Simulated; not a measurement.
# Li8Mn8O16, r2SCAN: a self-consistent calculation at fixed positions

Program: an electronic-structure code (development build), plane waves with its own PAW datasets. The cell is a slab in vacuum. It was generated, and needn't be a real material.

## Input

Lengths are in Å, energies in eV and positions fractional. Keys for the starting density, mixing and convergence are left out.

```yaml
crystal:
  lattice:
    - [5.771516, 0.0, 0.0]
    - [-0.032593, -5.636233, 0.0]
    - [0.0, 0.0, 24.45116493]
  atoms:
    - { symbol: Li, position: [0.599503, 0.61402, 0.35278143] }
    - { symbol: Li, position: [0.102329, 0.122847, 0.54515318] }
    - { symbol: Li, position: [0.377171, 0.886637, 0.44949773] }
    - { symbol: Li, position: [0.834462, 0.385193, 0.6461376] }
    - { symbol: Li, position: [0.652731, 0.117018, 0.35337496] }
    - { symbol: Li, position: [0.119545, 0.646237, 0.54842811] }
    - { symbol: Li, position: [0.874364, 0.875521, 0.44729371] }
    - { symbol: Li, position: [0.344594, 0.397232, 0.64785143] }
    - { symbol: Mn, position: [0.106549, 0.130942, 0.34947265] }
    - { symbol: Mn, position: [0.627147, 0.621861, 0.5508059] }
    - { symbol: Mn, position: [0.855919, 0.365507, 0.45090885] }
    - { symbol: Mn, position: [0.354423, 0.893804, 0.64578002] }
    - { symbol: Mn, position: [0.113174, 0.617803, 0.35358256] }
    - { symbol: Mn, position: [0.603846, 0.147843, 0.53947028] }
    - { symbol: Mn, position: [0.368419, 0.388815, 0.44875696] }
    - { symbol: Mn, position: [0.846222, 0.878937, 0.6523683] }
    - { symbol: O, position: [0.609695, 0.159919, 0.44090113] }
    - { symbol: O, position: [0.11168, 0.636707, 0.63959229] }
    - { symbol: O, position: [0.353346, 0.375289, 0.35262413] }
    - { symbol: O, position: [0.828958, 0.89889, 0.54192305] }
    - { symbol: O, position: [0.60515, 0.586761, 0.44670932] }
    - { symbol: O, position: [0.110554, 0.131667, 0.63889085] }
    - { symbol: O, position: [0.900649, 0.378253, 0.348324] }
    - { symbol: O, position: [0.371159, 0.888939, 0.54795256] }
    - { symbol: O, position: [0.120556, 0.621118, 0.44900022] }
    - { symbol: O, position: [0.585181, 0.124178, 0.64557059] }
    - { symbol: O, position: [0.339999, 0.869222, 0.35083439] }
    - { symbol: O, position: [0.851141, 0.380749, 0.55246303] }
    - { symbol: O, position: [0.088595, 0.144215, 0.44839938] }
    - { symbol: O, position: [0.604195, 0.636176, 0.64003127] }
    - { symbol: O, position: [0.883007, 0.875623, 0.3476317] }
    - { symbol: O, position: [0.375499, 0.398049, 0.55287914] }
kpoints:
  mp_grid: { grid: [3, 3, 1], shift: [0.0, 0.5, 0.0] }
magnetization:
  spin_polarized: false
scf:
  occupations: { method: fermi_dirac }
  lower_state_search: "off"
hamiltonian:
  pseudopotentials: { kind: paw }
  xc: r2scan
efield:
  axis: 3
  dipole_correction: true
basis:
  ecutwfc: 500
```

## Result

- Free energy: -41970.3619 eV per cell, -1311.5738 eV per atom (its zero depends on the PAW datasets)
- Energy extrapolated to zero smearing: -41969.7192 eV per cell
- Valence electrons: 240
- k-points at the start of the run: 5
- Spin: not polarised

Electrons near each atom are the smooth valence density's integral over a sphere (radii in Å: Li 1.40, Mn 1.40, O 0.95). The spheres may overlap, only waves up to 11 Å⁻¹ are summed, and the values aren't ionic charges.

| Atom | Electrons |
|---|---|
| Li 1 | 3.11 |
| Li 2 | 3.22 |
| Li 3 | 3.05 |
| Li 4 | 3.20 |
| Li 5 | 3.22 |
| Li 6 | 3.20 |
| Li 7 | 3.21 |
| Li 8 | 3.42 |
| Mn 9 | 15.07 |
| Mn 10 | 15.04 |
| Mn 11 | 15.29 |
| Mn 12 | 14.86 |
| Mn 13 | 15.19 |
| Mn 14 | 14.97 |
| Mn 15 | 15.31 |
| Mn 16 | 14.42 |
| O 17 | 5.74 |
| O 18 | 5.62 |
| O 19 | 5.67 |
| O 20 | 5.68 |
| O 21 | 5.76 |
| O 22 | 5.61 |
| O 23 | 5.75 |
| O 24 | 5.65 |
| O 25 | 5.66 |
| O 26 | 5.66 |
| O 27 | 5.65 |
| O 28 | 5.68 |
| O 29 | 5.69 |
| O 30 | 5.67 |
| O 31 | 5.68 |
| O 32 | 5.66 |

Long-wave Fourier components of the smooth valence density, as its integral over the cell times exp(-iG·r), in electrons:

| h k l | d, Å | Re | Im |
|---|---|---|---|
| 0 0 1 | 24.451 | -185 | -2.54 |
| 0 0 2 | 12.226 | 62.9 | 2.36 |
| 0 0 3 | 8.150 | 38.2 | 0.12 |
| 0 0 4 | 6.113 | -56.9 | -1.75 |
| 1 0 0 | 5.771 | -0.50 | 0.62 |
| 0 1 0 | 5.636 | -3.13 | -4.74 |
| 1 0 1 | 5.617 | -9.07 | -26.6 |
| 1 0 -1 | 5.617 | 23.3 | 15.1 |
| 0 1 1 | 5.492 | -8.99 | 27.2 |
| 0 1 -1 | 5.492 | 26.2 | -8.47 |
| 1 0 2 | 5.219 | 0.77 | 44.4 |
| 1 0 -2 | 5.219 | -41.6 | -10.9 |
| 0 1 2 | 5.119 | 5.04 | -42.6 |
| 0 1 -2 | 5.119 | -43.2 | 5.34 |

This state isn't known to be the ground state.
